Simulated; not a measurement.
# Ir4V4, r2SCAN: a self-consistent calculation at fixed positions

Program: an electronic-structure code (development build), plane waves with its own PAW datasets. The cell is strained, with displaced atoms. It was generated, and needn't be a real material.

## Input

Lengths are in Å, energies in eV and positions fractional. Keys for the starting density, mixing and convergence are left out.

```yaml
crystal:
  lattice:
    - [4.012308, 0.036692, 0.025865]
    - [0.060986, 3.609254, 3.667609]
    - [-0.012397, -3.772272, 3.841164]
  atoms:
    - { symbol: Ir, position: [0.978195, 0.966227, 0.005617], spin: 1.0 }
    - { symbol: Ir, position: [0.960499, 0.504578, 0.506634], spin: 1.0 }
    - { symbol: V, position: [0.010837, 0.486709, 0.964943], spin: 2.0 }
    - { symbol: V, position: [0.010538, 0.986869, 0.527514], spin: 2.0 }
    - { symbol: V, position: [0.536565, 0.242904, 0.240964], spin: 2.0 }
    - { symbol: V, position: [0.488557, 0.740724, 0.753838], spin: 2.0 }
    - { symbol: Ir, position: [0.521333, 0.737659, 0.212382], spin: 1.0 }
    - { symbol: Ir, position: [0.486349, 0.266979, 0.733829], spin: 1.0 }
kpoints:
  mp_grid: { grid: [5, 4, 4], shift: [0.5, 0.0, 0.0] }
magnetization:
  spin_polarized: true
scf:
  occupations: { method: fermi_dirac }
hamiltonian:
  pseudopotentials: { kind: paw }
  xc: r2scan
basis:
  ecutwfc: 500
```

## Result

- Free energy: -59466.2808 eV per cell, -7433.2851 eV per atom (its zero depends on the PAW datasets)
- Energy extrapolated to zero smearing: -59466.1650 eV per cell
- Valence electrons: 120
- k-points at the start of the run: 42
- Spin: collinear
- Total spin moment of the cell: about 0.3 μB

Electrons near each atom are the smooth valence density's integral over a sphere (radii in Å: Ir 1.40, V 1.40). The spheres may overlap, only waves up to 11 Å⁻¹ are summed, and the values aren't ionic charges. The spin moments are the program's own, from other spheres that don't overlap.

| Atom | Electrons | Spin moment, μB |
|---|---|---|
| Ir 1 | 16.35 | -0.03 |
| Ir 2 | 16.35 | -0.01 |
| V 3 | 12.67 | -0.41 |
| V 4 | 12.44 | 0.61 |
| V 5 | 12.41 | 0.60 |
| V 6 | 12.72 | -0.44 |
| Ir 7 | 16.35 | 0.00 |
| Ir 8 | 16.33 | 0.00 |

Long-wave Fourier components of the smooth valence density, as the integral over the cell of the density times exp(-iG·r), in electrons:

| h k l | d, Å | Re | Im |
|---|---|---|---|
| 0 0 1 | 5.383 | 2.70 | 4.81 |
| 0 1 0 | 5.144 | -3.07 | 3.40 |
| 1 0 0 | 4.011 | -0.10 | 5.58 |
| 0 1 1 | 3.751 | 9.12 | 1.59 |
| 0 1 -1 | 3.688 | 0.42 | 6.95 |
| 1 0 -1 | 3.224 | -7.09 | -3.62 |
| 1 0 1 | 3.210 | 3.17 | 2.32 |
| 1 1 0 | 3.199 | 1.99 | 1.26 |
| 1 -1 0 | 3.129 | 2.09 | -3.32 |
| 1 1 1 | 2.759 | -0.20 | 1.27 |
| 1 1 -1 | 2.742 | 4.46 | 2.82 |
| 1 -1 -1 | 2.721 | 0.57 | 5.96 |
| 0 0 2 | 2.692 | -0.04 | -7.04 |
| 1 -1 1 | 2.689 | 4.88 | 7.57 |

This state isn't known to be the ground state.
